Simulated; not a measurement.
# ISF2Tb2, PBE: a self-consistent calculation at fixed positions

Program: an electronic-structure code (development build), plane waves with its own PAW datasets. The cell is a crystal's, with a point defect. It was generated, and needn't be a real material.

## Input

Lengths are in Å, energies in eV and positions fractional. Keys for the starting density, mixing and convergence are left out.

```yaml
crystal:
  lattice:
    - [4.068085, 0.08098, -0.075619]
    - [0.08098, 3.94066, 0.054179]
    - [-0.135723, 0.097242, 7.395478]
  atoms:
    - { symbol: I, position: [0.236953, 0.239863, 0.651236] }
    - { symbol: S, position: [0.751998, 0.752623, 0.351176] }
    - { symbol: F, position: [0.740387, 0.252962, 0.006702] }
    - { symbol: F, position: [0.268741, 0.75926, 0.999499] }
    - { symbol: Tb, position: [0.249836, 0.264854, 0.216649] }
    - { symbol: Tb, position: [0.733743, 0.773831, 0.765113] }
kpoints:
  mp_grid: { grid: [5, 5, 3], shift: [0.0, 0.0, 0.5] }
magnetization:
  spin_polarized: false
scf:
  occupations: { method: fermi_dirac }
  lower_state_search: "off"
hamiltonian:
  pseudopotentials: { kind: paw }
  xc: pbe
basis:
  ecutwfc: 420
```

## Result

- Free energy: -29918.7283 eV per cell, -4986.4547 eV per atom (its zero depends on the PAW datasets)
- Energy extrapolated to zero smearing: -29917.8646 eV per cell
- Valence electrons: 75
- k-points at the start of the run: 38
- Spin: not polarised

Electrons near each atom are the smooth valence density's integral over a sphere (radii in Å: I 1.40, S 1.32, F 0.96, Tb 1.40). The spheres may overlap, only waves up to 11 Å⁻¹ are summed, and the values aren't ionic charges.

| Atom | Electrons |
|---|---|
| I 1 | 15.32 |
| S 2 | 5.30 |
| F 3 | 6.68 |
| F 4 | 6.69 |
| Tb 5 | 16.67 |
| Tb 6 | 16.87 |

Long-wave Fourier components of the smooth valence density, as its integral over the cell times exp(-iG·r), in electrons:

| h k l | d, Å | Re | Im |
|---|---|---|---|
| 0 0 1 | 7.389 | 6.56 | 8.21 |
| 1 0 0 | 4.063 | -1.47 | -8.46 |
| 0 1 0 | 3.937 | 1.90 | -8.44 |
| 0 0 2 | 3.695 | -18.2 | -11.1 |
| 1 0 -1 | 3.619 | 11.6 | 3.79 |
| 0 1 1 | 3.516 | -13.9 | 6.82 |
| 1 0 1 | 3.505 | -14.9 | 2.56 |
| 0 1 -1 | 3.435 | 13.2 | -0.52 |
| 1 1 0 | 2.888 | -24.1 | -0.49 |
| 1 0 -2 | 2.787 | 17.1 | 2.59 |
| 1 -1 0 | 2.771 | 22.7 | 3.84 |
| 0 1 2 | 2.733 | -18.4 | 1.88 |
| 1 1 -1 | 2.695 | 12.0 | 6.42 |
| 1 1 1 | 2.684 | 15.2 | -5.81 |

This state isn't known to be the ground state.
